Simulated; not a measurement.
# HIO3, r2SCAN: a self-consistent calculation at fixed positions

Program: an electronic-structure code (development build), plane waves with its own PAW datasets. The cell is a known structure type with other elements put in, then strained and with its atoms displaced. It was generated, and needn't be a real material.

## Input

Lengths are in Å, energies in eV and positions fractional. Keys for the starting density, mixing and convergence are left out.

```yaml
crystal:
  lattice:
    - [2.764204, 1.596471, 2.240305]
    - [-2.752897, 1.596109, 2.226708]
    - [0.005341, -3.183938, 2.227393]
  atoms:
    - { symbol: H, position: [0.354233, 0.342327, 0.289902] }
    - { symbol: I, position: [0.787555, 0.792374, 0.804288] }
    - { symbol: O, position: [0.781434, 0.398124, 0.80694] }
    - { symbol: O, position: [0.829813, 0.767301, 0.38544] }
    - { symbol: O, position: [0.380628, 0.846132, 0.754041] }
kpoints:
  mp_grid: { grid: [5, 5, 5], shift: [0.0, 0.0, 0.0] }
magnetization:
  spin_polarized: false
scf:
  occupations: { method: gaussian, width: 0.0137 }
  lower_state_search: "off"
hamiltonian:
  pseudopotentials: { kind: paw }
  xc: r2scan
basis:
  ecutwfc: 500
```

## Result

- Free energy: -9233.8145 eV per cell, -1846.7629 eV per atom (its zero depends on the PAW datasets)
- Energy extrapolated to zero smearing: -9233.8144 eV per cell
- Valence electrons: 36
- k-points at the start of the run: 63
- Spin: not polarised

Electrons near each atom are the smooth valence density's integral over a sphere (radii in Å: H 0.66, I 1.40, O 0.95). The spheres may overlap, only waves up to 11 Å⁻¹ are summed, and the values aren't ionic charges.

| Atom | Electrons |
|---|---|
| H 1 | 0.38 |
| I 2 | 18.41 |
| O 3 | 6.22 |
| O 4 | 6.01 |
| O 5 | 6.04 |

Long-wave Fourier components of the smooth valence density, as its integral over the cell times exp(-iG·r), in electrons:

| h k l | d, Å | Re | Im |
|---|---|---|---|
| 1 0 0 | 3.900 | 2.08 | 16.9 |
| 0 0 1 | 3.885 | 1.84 | 16.9 |
| 0 1 0 | 3.884 | 2.10 | 17.0 |
| 1 0 -1 | 2.760 | 6.80 | 3.08 |
| 0 1 -1 | 2.759 | 6.43 | -2.37 |
| 1 -1 0 | 2.759 | 6.21 | -3.35 |
| 1 0 1 | 2.745 | -7.75 | 0.24 |
| 1 1 0 | 2.745 | -9.13 | -0.82 |
| 0 1 1 | 2.734 | -7.50 | 0.44 |
| 1 1 -1 | 2.253 | -4.20 | 0.72 |
| 1 -1 1 | 2.252 | -0.68 | -1.02 |
| 1 -1 -1 | 2.246 | -1.37 | 1.57 |
| 1 1 1 | 2.231 | 5.37 | -3.86 |
| 2 0 0 | 1.950 | -9.82 | 9.94 |

This state isn't known to be the ground state.
